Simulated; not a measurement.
# O2H2Li2B2Pt2La, a composed functional: a self-consistent calculation at fixed positions

Program: an electronic-structure code (development build), plane waves with its own PAW datasets. The cell is a stack of two films. It was generated, and needn't be a real material.

## Input

Lengths are in Å, energies in eV and positions fractional. Keys for the starting density, mixing and convergence are left out.

```yaml
crystal:
  lattice:
    - [3.723799, 0.008585, -0.003709]
    - [-0.009483, -4.07709, 0.007868]
    - [-0.008585, -0.016489, 8.446]
  atoms:
    - { symbol: O, position: [0.994319, 0.861827, 0.097307] }
    - { symbol: O, position: [0.499272, 0.473693, 0.30023] }
    - { symbol: H, position: [0.003055, 0.073383, 0.098975] }
    - { symbol: H, position: [0.496458, 0.260412, 0.299184] }
    - { symbol: Li, position: [0.001293, 0.651005, 0.297676] }
    - { symbol: Li, position: [0.495087, 0.670054, 0.096804] }
    - { symbol: B, position: [0.966645, 0.771117, 0.4788] }
    - { symbol: B, position: [0.471844, 0.277551, 0.75473] }
    - { symbol: Pt, position: [0.983587, 0.274418, 0.612858] }
    - { symbol: Pt, position: [0.479299, 0.769668, 0.616305] }
    - { symbol: La, position: [0.974489, 0.782572, 0.885137] }
kpoints:
  mp_grid: { grid: [5, 5, 2], shift: [0.5, 0.5, 0.5] }
magnetization:
  spin_polarized: false
scf:
  occupations: { method: fermi_dirac }
  lower_state_search: "off"
hamiltonian:
  pseudopotentials: { kind: paw }
  xc: { exchange: r2scan, correlation: pbesol }
basis:
  ecutwfc: 500
```

## Result

- Free energy: -33270.5121 eV per cell, -3024.5920 eV per atom (its zero depends on the PAW datasets)
- Energy extrapolated to zero smearing: -33270.4596 eV per cell
- Valence electrons: 73
- k-points at the start of the run: 25
- Spin: not polarised

Electrons near each atom are the smooth valence density's integral over a sphere (radii in Å: O 0.95, H 0.66, Li 1.40, B 1.15, Pt 1.40, La 1.40). The spheres may overlap, only waves up to 11 Å⁻¹ are summed, and the values aren't ionic charges.

| Atom | Electrons |
|---|---|
| O 1 | 6.28 |
| O 2 | 5.98 |
| H 3 | 1.38 |
| H 4 | 1.36 |
| Li 5 | 4.14 |
| Li 6 | 3.55 |
| B 7 | 2.86 |
| B 8 | 2.78 |
| Pt 9 | 17.25 |
| Pt 10 | 17.30 |
| La 11 | 9.03 |

Long-wave Fourier components of the smooth valence density, as its integral over the cell times exp(-iG·r), in electrons:

| h k l | d, Å | Re | Im |
|---|---|---|---|
| 0 0 1 | 8.446 | -16.0 | 16.4 |
| 0 0 2 | 4.223 | 0.23 | -22.7 |
| 0 1 0 | 4.077 | -2.93 | 11.9 |
| 1 0 0 | 3.724 | 5.32 | 0.63 |
| 0 1 1 | 3.677 | 6.64 | 11.2 |
| 0 1 -1 | 3.666 | 3.50 | 2.01 |
| 1 0 -1 | 3.410 | 5.50 | -1.98 |
| 1 0 1 | 3.405 | 5.61 | 3.10 |
| 0 1 2 | 2.939 | 6.34 | -0.47 |
| 0 1 -2 | 2.928 | 5.34 | 8.36 |
| 0 0 3 | 2.815 | 11.8 | 15.8 |
| 1 0 -2 | 2.796 | 7.31 | 1.49 |
| 1 0 2 | 2.790 | 5.78 | -0.35 |
| 1 -1 0 | 2.756 | 4.53 | 9.72 |

This state isn't known to be the ground state.
